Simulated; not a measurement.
# Si4In2Tb4, PBE: a self-consistent calculation at fixed positions

Program: an electronic-structure code (development build), plane waves with its own PAW datasets. The cell is a known structure type with other elements put in, at an estimated volume. It was generated, and needn't be a real material.

## Input

Lengths are in Å, energies in eV and positions fractional. Keys for the starting density, mixing and convergence are left out.

```yaml
crystal:
  lattice:
    - [0.0, 4.38913981, 0.0]
    - [5.58500568, -2.19457041, 0.0]
    - [-0.47795494, 2.19457041, -9.2743445]
  atoms:
    - { symbol: Si, position: [0.3509, 0.265, 0.5632] }
    - { symbol: Si, position: [0.6491, 0.735, 0.4368] }
    - { symbol: In, position: [0.2727, 0.9178, 0.3724] }
    - { symbol: In, position: [0.7273, 0.0822, 0.6276] }
    - { symbol: Tb, position: [0.99825, 0.67044, 0.67394] }
    - { symbol: Tb, position: [0.00175, 0.32956, 0.32606] }
    - { symbol: Tb, position: [0.18904, 0.26976, 0.89168] }
    - { symbol: Tb, position: [0.81096, 0.73024, 0.10832] }
    - { symbol: Si, position: [0.497, 0.8706, 0.8766] }
    - { symbol: Si, position: [0.503, 0.1294, 0.1234] }
kpoints:
  mp_grid: { grid: [5, 3, 2], shift: [0.5, 0.0, 0.0] }
magnetization:
  spin_polarized: true
scf:
  occupations: { method: fermi_dirac, width: 0.0147 }
hamiltonian:
  pseudopotentials: { kind: paw }
  xc: pbe
basis:
  ecutwfc: 420
```

## Result

- Free energy: -53517.1378 eV per cell, -5351.7138 eV per atom (its zero depends on the PAW datasets)
- Energy extrapolated to zero smearing: -53517.1335 eV per cell
- Valence electrons: 118
- k-points at the start of the run: 16
- Spin: collinear
- Total spin moment of the cell: about 24.7 μB

Electrons near each atom are the smooth valence density's integral over a sphere (radii in Å: Si 1.40, In 1.40, Tb 1.40). The spheres may overlap, only waves up to 11 Å⁻¹ are summed, and the values aren't ionic charges. The spin moments are the program's own, from other spheres that don't overlap.

| Atom | Electrons | Spin moment, μB |
|---|---|---|
| Si 1 | 3.48 | -0.02 |
| Si 2 | 3.48 | -0.02 |
| In 3 | 11.84 | 0.00 |
| In 4 | 11.84 | 0.00 |
| Tb 5 | 16.78 | 5.90 |
| Tb 6 | 16.78 | 5.90 |
| Tb 7 | 16.71 | 5.94 |
| Tb 8 | 16.71 | 5.94 |
| Si 9 | 3.25 | -0.03 |
| Si 10 | 3.25 | -0.03 |

Long-wave Fourier components of the smooth valence density, as its integral over the cell times exp(-iG·r), in electrons:

| h k l | d, Å | Re | Im |
|---|---|---|---|
| 0 0 1 | 9.274 | -7.04 | 0.00 |
| 0 1 0 | 5.578 | 2.98 | 0.00 |
| 0 1 -1 | 4.892 | -7.62 | 0.00 |
| 0 1 1 | 4.675 | -3.77 | 0.00 |
| 0 0 2 | 4.637 | -8.25 | 0.00 |
| 1 0 0 | 4.005 | 29.2 | 0.00 |
| 1 -1 1 | 4.005 | 29.2 | 0.00 |
| 1 0 1 | 3.973 | 0.49 | 0.00 |
| 1 -1 0 | 3.973 | 0.49 | 0.00 |
| 0 1 -2 | 3.660 | -24.9 | 0.00 |
| 0 1 2 | 3.479 | 35.9 | 0.00 |
| 1 0 -1 | 3.438 | -6.77 | 0.00 |
| 1 -1 2 | 3.438 | -6.79 | 0.00 |
| 1 0 2 | 3.379 | 24.1 | 0.00 |

This state isn't known to be the ground state. An open f shell has many self-consistent states, and a run often ends in a higher one.
